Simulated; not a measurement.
# Sr4Ho4Ni4, PBE: a self-consistent calculation at fixed positions

Program: an electronic-structure code (development build), plane waves with its own PAW datasets. The cell is a known structure type with other elements put in, at an estimated volume. It was generated, and needn't be a real material.

## Input

Lengths are in Å, energies in eV and positions fractional. Keys for the starting density, mixing and convergence are left out.

```yaml
crystal:
  lattice:
    - [7.234102, 0.0, 0.0]
    - [0.0, 4.562574, 0.0]
    - [0.0, 0.0, 7.857252]
  atoms:
    - { symbol: Sr, position: [0.301, 0.25, 0.41] }
    - { symbol: Sr, position: [0.199, 0.75, 0.91] }
    - { symbol: Sr, position: [0.801, 0.25, 0.09] }
    - { symbol: Sr, position: [0.699, 0.75, 0.59] }
    - { symbol: Ho, position: [0.0, 0.25, 0.7] }
    - { symbol: Ho, position: [0.5, 0.75, 0.2] }
    - { symbol: Ho, position: [0.5, 0.25, 0.8] }
    - { symbol: Ho, position: [0.0, 0.75, 0.3] }
    - { symbol: Ni, position: [0.199, 0.25, 0.09] }
    - { symbol: Ni, position: [0.301, 0.75, 0.59] }
    - { symbol: Ni, position: [0.699, 0.25, 0.41] }
    - { symbol: Ni, position: [0.801, 0.75, 0.91] }
kpoints:
  mp_grid: { grid: [3, 4, 3], shift: [0.5, 0.5, 0.0] }
magnetization:
  spin_polarized: false
scf:
  occupations: { method: fermi_dirac }
  lower_state_search: "off"
hamiltonian:
  pseudopotentials: { kind: paw }
  xc: pbe
basis:
  ecutwfc: 420
```

## Result

- Free energy: -82799.3455 eV per cell, -6899.9455 eV per atom (its zero depends on the PAW datasets)
- Energy extrapolated to zero smearing: -82797.9063 eV per cell
- Valence electrons: 196
- k-points at the start of the run: 8
- Spin: not polarised

Electrons near each atom are the smooth valence density's integral over a sphere (radii in Å: Sr 1.40, Ho 1.40, Ni 1.38). The spheres may overlap, only waves up to 11 Å⁻¹ are summed, and the values aren't ionic charges.

| Atom | Electrons |
|---|---|
| Sr 1 | 8.43 |
| Sr 2 | 8.43 |
| Sr 3 | 8.43 |
| Sr 4 | 8.43 |
| Ho 5 | 19.04 |
| Ho 6 | 19.04 |
| Ho 7 | 19.04 |
| Ho 8 | 19.04 |
| Ni 9 | 17.58 |
| Ni 10 | 17.58 |
| Ni 11 | 17.58 |
| Ni 12 | 17.58 |

Long-wave Fourier components of the smooth valence density, as its integral over the cell times exp(-iG·r), in electrons:

| h k l | d, Å | Re | Im |
|---|---|---|---|
| 1 0 1 | 5.322 | 3.47 | 0.00 |
| 1 0 -1 | 5.322 | 3.47 | 0.00 |
| 0 1 1 | 3.946 | 14.5 | 0.00 |
| 0 1 -1 | 3.946 | -14.5 | 0.00 |
| 0 0 2 | 3.929 | -15.0 | 0.00 |
| 2 0 0 | 3.617 | -4.71 | 0.00 |
| 1 1 1 | 3.464 | -29.3 | 0.00 |
| 1 1 -1 | 3.464 | -29.3 | 0.00 |
| 1 -1 1 | 3.464 | 29.3 | 0.00 |
| 1 -1 -1 | 3.464 | 29.3 | 0.00 |
| 1 0 2 | 3.452 | -31.5 | 0.00 |
| 1 0 -2 | 3.452 | 31.5 | 0.00 |
| 2 0 1 | 3.286 | -11.6 | 0.00 |
| 2 0 -1 | 3.286 | 11.6 | 0.00 |

This state isn't known to be the ground state.
